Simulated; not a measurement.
# Ir2GaDy, PBE +U: a self-consistent calculation at fixed positions

Program: an electronic-structure code (development build), plane waves with its own PAW datasets. The cell is a known structure type with other elements put in, then strained and with its atoms displaced. It was generated, and needn't be a real material.

## Input

Lengths are in Å, energies in eV and positions fractional. Keys for the starting density, mixing and convergence are left out.

```yaml
crystal:
  lattice:
    - [0.000338, 3.28991, 3.252099]
    - [3.313324, 0.003205, 3.249231]
    - [3.296851, 3.27057, 0.019678]
  atoms:
    - { symbol: Ir, position: [0.228381, 0.268925, 0.304971], spin: 1.0 }
    - { symbol: Ir, position: [0.715424, 0.736473, 0.806475], spin: -1.0 }
    - { symbol: Ga, position: [0.468565, 0.527311, 0.55897] }
    - { symbol: Dy, position: [0.97276, 0.020785, 0.049225], spin: 5.0 }
kpoints:
  mp_grid: { grid: [5, 5, 5], shift: [0.5, 0.0, 0.0] }
magnetization:
  spin_polarized: true
scf:
  occupations: { method: fermi_dirac, width: 0.0111 }
hamiltonian:
  pseudopotentials: { kind: paw }
  xc: pbe
  hubbard:
    projectors: all-electron-ortho-atomic
    sites: [{ species: Dy, l: f, u: 6.35, j: 0.59 }]
basis:
  ecutwfc: 420
```

## Result

- Free energy: -38260.5205 eV per cell, -9565.1301 eV per atom (its zero depends on the PAW datasets)
- Energy extrapolated to zero smearing: -38260.5205 eV per cell
- Valence electrons: 67
- k-points at the start of the run: 63
- Spin: collinear
- Total spin moment of the cell: about 5.0 μB

Electrons near each atom are the smooth valence density's integral over a sphere (radii in Å: Ir 1.40, Ga 1.40, Dy 1.40). The spheres may overlap, only waves up to 11 Å⁻¹ are summed, and the values aren't ionic charges. The spin moments are the program's own, from other spheres that don't overlap.

| Atom | Electrons | Spin moment, μB |
|---|---|---|
| Ir 1 | 15.89 | -0.04 |
| Ir 2 | 15.91 | -0.04 |
| Ga 3 | 12.01 | 0.00 |
| Dy 4 | 18.06 | 5.00 |

Eigenvalues of the Hubbard occupation matrices (spin up; spin down):

- Dy 4 4f: 1.00 1.00 1.00 1.00 1.00 1.00 1.00; 0.01 0.01 0.01 0.01 0.02 1.00 1.00

Long-wave Fourier components of the smooth valence density, as its integral over the cell times exp(-iG·r), in electrons:

| h k l | d, Å | Re | Im |
|---|---|---|---|
| 1 1 1 | 3.790 | 7.77 | -1.07 |
| 1 0 0 | 3.789 | 3.42 | 0.32 |
| 0 1 0 | 3.785 | 1.96 | -0.13 |
| 0 0 1 | 3.760 | 4.49 | -0.79 |
| 0 1 1 | 3.305 | 0.05 | -2.87 |
| 1 0 1 | 3.279 | 1.25 | 0.27 |
| 1 1 0 | 3.241 | 1.73 | -2.61 |
| 1 -1 0 | 2.333 | 31.1 | 8.58 |
| 1 1 2 | 2.322 | 26.6 | -17.9 |
| 1 2 1 | 2.320 | 29.7 | -10.6 |
| 2 1 1 | 2.313 | 31.8 | -2.29 |
| 1 0 -1 | 2.308 | 27.7 | 16.0 |
| 0 1 -1 | 2.297 | 30.7 | 7.92 |
| 0 2 1 | 1.992 | 3.98 | -0.85 |

This state isn't known to be the ground state. An open f shell has many self-consistent states, and a run often ends in a higher one.
